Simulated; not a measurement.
# Ta2, PBE: a self-consistent calculation at fixed positions

Program: an electronic-structure code (development build), plane waves with its own PAW datasets. The system is an isolated atom, molecule or cluster in a periodic box.

## Input

Lengths are in Å, energies in eV and positions fractional. Keys for the starting density, mixing and convergence are left out.

```yaml
crystal:
  lattice:
    - [6.01, 0.0, 0.0]
    - [0.0, 7.966774, 0.0]
    - [0.0, 0.0, 9.837601]
  atoms:
    - { symbol: Ta, position: [0.496641, 0.68316, 0.848197] }
    - { symbol: Ta, position: [0.590934, 0.692003, 0.419955] }
kpoints:
  mp_grid: { grid: [1, 1, 1], shift: [0.0, 0.0, 0.0] }
magnetization:
  spin_polarized: false
scf:
  occupations: { method: fermi_dirac }
  lower_state_search: "off"
hamiltonian:
  pseudopotentials: { kind: paw }
  xc: pbe
basis:
  ecutwfc: 420
```

## Result

- Free energy: -19847.4108 eV per cell, -9923.7054 eV per atom (its zero depends on the PAW datasets)
- Energy extrapolated to zero smearing: -19846.9853 eV per cell
- Valence electrons: 26
- k-points at the start of the run: 1
- Spin: not polarised

Electrons near each atom are the smooth valence density's integral over a sphere (radii in Å: Ta 1.40). The spheres may overlap, only waves up to 11 Å⁻¹ are summed, and the values aren't ionic charges.

| Atom | Electrons |
|---|---|
| Ta 1 | 10.64 |
| Ta 2 | 10.64 |

Long-wave Fourier components of the smooth valence density, as its integral over the cell times exp(-iG·r), in electrons:

| h k l | d, Å | Re | Im |
|---|---|---|---|
| 0 0 1 | 9.838 | -3.62 | 4.06 |
| 0 1 0 | 7.967 | -8.77 | 21.2 |
| 0 1 1 | 6.191 | -2.36 | -4.88 |
| 0 1 -1 | 6.191 | 4.03 | -1.41 |
| 1 0 0 | 6.010 | -19.2 | 5.43 |
| 1 0 1 | 5.129 | 4.29 | -8.80 |
| 1 0 -1 | 5.129 | -1.07 | -0.68 |
| 0 0 2 | 4.919 | 1.97 | 17.2 |
| 1 1 0 | 4.798 | 2.08 | -17.7 |
| 1 -1 0 | 4.798 | 11.2 | 14.3 |
| 1 1 1 | 4.312 | 6.15 | 6.94 |
| 1 1 -1 | 4.312 | 1.34 | -0.94 |
| 1 -1 1 | 4.312 | -8.42 | -0.52 |
| 1 -1 -1 | 4.312 | -0.12 | 0.65 |

This state isn't known to be the ground state.
